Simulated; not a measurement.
# B2Ir3Y, PBEsol: a self-consistent calculation at fixed positions

Program: an electronic-structure code (development build), plane waves with its own PAW datasets. The cell is a known structure type with other elements put in, at an estimated volume. It was generated, and needn't be a real material.

## Input

Lengths are in Å, energies in eV and positions fractional. Keys for the starting density, mixing and convergence are left out.

```yaml
crystal:
  lattice:
    - [2.611136, 4.522616, 0.0]
    - [-2.611136, 4.522616, 0.0]
    - [0.0, 0.0, 3.14626]
  atoms:
    - { symbol: B, position: [0.3333, 0.3334, 0.0] }
    - { symbol: B, position: [0.6666, 0.6667, 0.0] }
    - { symbol: Ir, position: [0.5, 0.5, 0.5] }
    - { symbol: Ir, position: [0.5, 0.0, 0.5] }
    - { symbol: Ir, position: [0.0, 0.5, 0.5] }
    - { symbol: "Y", position: [0.0, 0.0, 0.0] }
kpoints:
  mp_grid: { grid: [4, 4, 6], shift: [0.0, 0.0, 0.0] }
magnetization:
  spin_polarized: false
scf:
  occupations: { method: fermi_dirac }
  lower_state_search: "off"
hamiltonian:
  pseudopotentials: { kind: paw }
  xc: pbesol
basis:
  ecutwfc: 420
```

## Result

- Free energy: -39501.3746 eV per cell, -6583.5624 eV per atom (its zero depends on the PAW datasets)
- Energy extrapolated to zero smearing: -39501.3373 eV per cell
- Valence electrons: 68
- k-points at the start of the run: 28
- Spin: not polarised

Electrons near each atom are the smooth valence density's integral over a sphere (radii in Å: B 1.15, Ir 1.40, Y 1.40). The spheres may overlap, only waves up to 11 Å⁻¹ are summed, and the values aren't ionic charges.

| Atom | Electrons |
|---|---|
| B 1 | 3.35 |
| B 2 | 3.35 |
| Ir 3 | 16.62 |
| Ir 4 | 16.62 |
| Ir 5 | 16.62 |
| Y 6 | 9.07 |

Long-wave Fourier components of the smooth valence density, as its integral over the cell times exp(-iG·r), in electrons:

| h k l | d, Å | Re | Im |
|---|---|---|---|
| 0 1 0 | 4.523 | -7.73 | 0.00 |
| 1 0 0 | 4.523 | -7.73 | 0.00 |
| 1 1 0 | 4.523 | -7.72 | 0.00 |
| 0 0 1 | 3.146 | -22.7 | 0.00 |
| 1 -1 0 | 2.611 | -2.24 | 0.00 |
| 2 1 0 | 2.611 | -2.24 | 0.00 |
| 1 2 0 | 2.611 | -2.24 | 0.00 |
| 0 1 1 | 2.583 | 11.7 | 0.00 |
| 0 1 -1 | 2.583 | 11.7 | 0.00 |
| 1 0 1 | 2.583 | 11.7 | 0.00 |
| 1 0 -1 | 2.583 | 11.7 | 0.00 |
| 1 1 1 | 2.583 | 11.7 | 0.00 |
| 1 1 -1 | 2.583 | 11.7 | 0.00 |
| 0 2 0 | 2.261 | 23.6 | 0.00 |

This state isn't known to be the ground state.
